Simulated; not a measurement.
# PbLi2Pd, PBE: a self-consistent calculation at fixed positions

Program: an electronic-structure code (development build), plane waves with its own PAW datasets. The cell is a crystal's, with a point defect. It was generated, and needn't be a real material.

## Input

Lengths are in Å, energies in eV and positions fractional. Keys for the starting density, mixing and convergence are left out.

```yaml
crystal:
  lattice:
    - [0.010934, 3.301661, 3.207257]
    - [3.297978, 0.009774, 3.208417]
    - [3.273409, 3.278252, 0.034343]
  atoms:
    - { symbol: Pb, position: [0.010523, 0.008041, 0.001131] }
    - { symbol: Li, position: [0.262724, 0.320408, 0.16551] }
    - { symbol: Li, position: [0.419019, 0.515999, 0.579674] }
    - { symbol: Pd, position: [0.684642, 0.772456, 0.832191] }
kpoints:
  mp_grid: { grid: [5, 5, 5], shift: [0.0, 0.0, 0.0] }
magnetization:
  spin_polarized: false
scf:
  occupations: { method: fermi_dirac }
  lower_state_search: "off"
hamiltonian:
  pseudopotentials: { kind: paw }
  xc: pbe
basis:
  ecutwfc: 420
```

## Result

- Free energy: -19289.7999 eV per cell, -4822.4500 eV per atom (its zero depends on the PAW datasets)
- Energy extrapolated to zero smearing: -19289.7729 eV per cell
- Valence electrons: 38
- k-points at the start of the run: 63
- Spin: not polarised

Electrons near each atom are the smooth valence density's integral over a sphere (radii in Å: Pb 1.40, Li 1.40, Pd 1.40). The spheres may overlap, only waves up to 11 Å⁻¹ are summed, and the values aren't ionic charges.

| Atom | Electrons |
|---|---|
| Pb 1 | 12.20 |
| Li 2 | 2.86 |
| Li 3 | 2.77 |
| Pd 4 | 17.34 |

Long-wave Fourier components of the smooth valence density, as the integral over the cell of the density times exp(-iG·r), in electrons:

| h k l | d, Å | Re | Im |
|---|---|---|---|
| 1 1 1 | 3.776 | 3.67 | -12.0 |
| 0 1 0 | 3.760 | 8.06 | 11.3 |
| 1 0 0 | 3.758 | 1.68 | 8.73 |
| 0 0 1 | 3.722 | 15.0 | 10.9 |
| 1 0 1 | 3.285 | -4.04 | -0.13 |
| 0 1 1 | 3.280 | -2.03 | 5.87 |
| 1 1 0 | 3.190 | -3.76 | -2.45 |
| 1 -1 0 | 2.326 | 15.9 | 6.14 |
| 1 1 2 | 2.316 | 14.5 | -6.98 |
| 2 1 1 | 2.300 | 17.0 | 1.00 |
| 1 2 1 | 2.300 | 16.5 | -5.25 |
| 0 1 -1 | 2.277 | 15.8 | 2.30 |
| 1 0 -1 | 2.275 | 12.6 | 7.13 |
| 2 0 1 | 1.981 | 4.49 | -6.89 |

This state isn't known to be the ground state.
